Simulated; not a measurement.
# Sc3SnB, HSE06: a self-consistent calculation at fixed positions

Program: an electronic-structure code (development build), plane waves with its own PAW datasets. The cell is strained, with displaced atoms. It was generated, and needn't be a real material.

## Input

Lengths are in Å, energies in eV and positions fractional. Keys for the starting density, mixing and convergence are left out.

```yaml
crystal:
  lattice:
    - [4.629542, -0.046472, 0.04251]
    - [-0.046472, 4.501469, -0.002211]
    - [0.04251, -0.002211, 4.552992]
  atoms:
    - { symbol: Sc, position: [0.991956, 0.503873, 0.506306] }
    - { symbol: Sc, position: [0.498008, 0.010106, 0.518305] }
    - { symbol: Sc, position: [0.500417, 0.494339, 0.987076] }
    - { symbol: Sn, position: [0.980811, 0.988208, 0.99621] }
    - { symbol: B, position: [0.511251, 0.499607, 0.488218] }
kpoints:
  mp_grid: { grid: [2, 2, 2], shift: [0, 0, 0] }
magnetization:
  spin_polarized: false
scf:
  occupations: { method: fermi_dirac, width: 0.0158 }
hamiltonian:
  pseudopotentials: { kind: paw }
  xc: hse06
basis:
  ecutwfc: 420
```

## Result

The hybrid ran on the mesh above. Its free energy and density were then corrected to a 4×4×4 mesh, by adding the change that a PBE run showed between the two meshes.

- Free energy: -12595.4627 eV per cell, -2519.0925 eV per atom (its zero depends on the PAW datasets)
- Valence electrons: 50
- k-points at the start of the run: 8
- Spin: not polarised

Electrons near each atom are the smooth valence density's integral over a sphere (radii in Å: Sc 1.40, Sn 1.40, B 1.15). The spheres may overlap, only waves up to 11 Å⁻¹ are summed, and the values aren't ionic charges.

| Atom | Electrons |
|---|---|
| Sc 1 | 9.61 |
| Sc 2 | 9.67 |
| Sc 3 | 9.65 |
| Sn 4 | 12.36 |
| B 5 | 3.09 |

Long-wave Fourier components of the smooth valence density, as its integral over the cell times exp(-iG·r), in electrons:

| h k l | d, Å | Re | Im |
|---|---|---|---|
| 1 0 0 | 4.628 | 0.02 | 1.85 |
| 0 0 1 | 4.552 | 0.15 | 2.06 |
| 0 1 0 | 4.501 | 0.07 | 0.17 |
| 1 0 1 | 3.276 | 3.82 | -0.04 |
| 1 -1 0 | 3.260 | 3.91 | -1.02 |
| 1 0 -1 | 3.216 | 3.79 | 1.39 |
| 0 1 -1 | 3.202 | 3.80 | 0.40 |
| 0 1 1 | 3.200 | 3.91 | 0.96 |
| 1 1 0 | 3.194 | 3.66 | 1.93 |
| 1 -1 1 | 2.668 | 22.9 | 0.76 |
| 1 -1 -1 | 2.634 | 22.5 | 1.37 |
| 1 1 1 | 2.630 | 22.4 | 1.19 |
| 1 1 -1 | 2.600 | 22.3 | 1.82 |
| 2 0 0 | 2.314 | 21.4 | 1.89 |

This state isn't known to be the ground state.
